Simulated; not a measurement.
# Sr3ZrH8, PBE: a self-consistent calculation at fixed positions

Program: an electronic-structure code (development build), plane waves with its own PAW datasets. The cell is a crystal's, with a point defect. It was generated, and needn't be a real material.

## Input

Lengths are in Å, energies in eV and positions fractional. Keys for the starting density, mixing and convergence are left out.

```yaml
crystal:
  lattice:
    - [7.057624, -0.158578, -0.032715]
    - [-0.137435, 5.936453, 0.071518]
    - [-0.017264, 0.043547, 3.72808]
  atoms:
    - { symbol: Sr, position: [0.012, 0.234902, 0.248094] }
    - { symbol: Sr, position: [0.98307, 0.756107, 0.786228] }
    - { symbol: Sr, position: [0.512372, 0.262796, 0.785428] }
    - { symbol: Zr, position: [0.487237, 0.757854, 0.236887] }
    - { symbol: H, position: [0.432007, 0.234752, 0.280122] }
    - { symbol: H, position: [0.568954, 0.755739, 0.697095] }
    - { symbol: H, position: [0.932824, 0.269363, 0.782132] }
    - { symbol: H, position: [0.076237, 0.713869, 0.260627] }
    - { symbol: H, position: [0.748538, 0.994828, 0.267697] }
    - { symbol: H, position: [0.265425, 0.989552, 0.748637] }
    - { symbol: H, position: [0.220659, 0.515058, 0.788193] }
    - { symbol: H, position: [0.754605, 0.498613, 0.255532] }
kpoints:
  mp_grid: { grid: [3, 3, 5], shift: [0.0, 0.5, 0.5] }
magnetization:
  spin_polarized: false
scf:
  occupations: { method: fermi_dirac }
  lower_state_search: "off"
hamiltonian:
  pseudopotentials: { kind: paw }
  xc: pbe
basis:
  ecutwfc: 420
```

## Result

- Free energy: -14943.0652 eV per cell, -1245.2554 eV per atom (its zero depends on the PAW datasets)
- Energy extrapolated to zero smearing: -14943.0039 eV per cell
- Valence electrons: 50
- k-points at the start of the run: 23
- Spin: not polarised

Electrons near each atom are the smooth valence density's integral over a sphere (radii in Å: Sr 1.40, Zr 1.40, H 0.66). The spheres may overlap, only waves up to 11 Å⁻¹ are summed, and the values aren't ionic charges.

| Atom | Electrons |
|---|---|
| Sr 1 | 8.25 |
| Sr 2 | 8.24 |
| Sr 3 | 8.25 |
| Zr 4 | 9.87 |
| H 5 | 0.71 |
| H 6 | 0.72 |
| H 7 | 0.75 |
| H 8 | 0.72 |
| H 9 | 0.63 |
| H 10 | 0.62 |
| H 11 | 0.61 |
| H 12 | 0.61 |

Long-wave Fourier components of the smooth valence density, as its integral over the cell times exp(-iG·r), in electrons:

| h k l | d, Å | Re | Im |
|---|---|---|---|
| 1 0 0 | 7.052 | -1.88 | 0.02 |
| 0 1 0 | 5.931 | 0.63 | 1.92 |
| 1 -1 0 | 4.644 | 0.20 | 1.52 |
| 1 1 0 | 4.441 | 0.37 | -1.59 |
| 0 0 1 | 3.727 | 2.97 | -1.75 |
| 2 0 0 | 3.526 | 22.2 | 0.39 |
| 1 0 -1 | 3.307 | 0.13 | -1.52 |
| 1 0 1 | 3.284 | -0.02 | 1.33 |
| 0 1 1 | 3.190 | 0.95 | -0.77 |
| 0 1 -1 | 3.123 | -1.50 | 1.08 |
| 2 -1 0 | 3.093 | 1.27 | -0.39 |
| 2 1 0 | 2.972 | -0.46 | 1.47 |
| 0 2 0 | 2.965 | -19.4 | 0.57 |
| 1 -1 -1 | 2.941 | -16.4 | -1.64 |

This state isn't known to be the ground state.
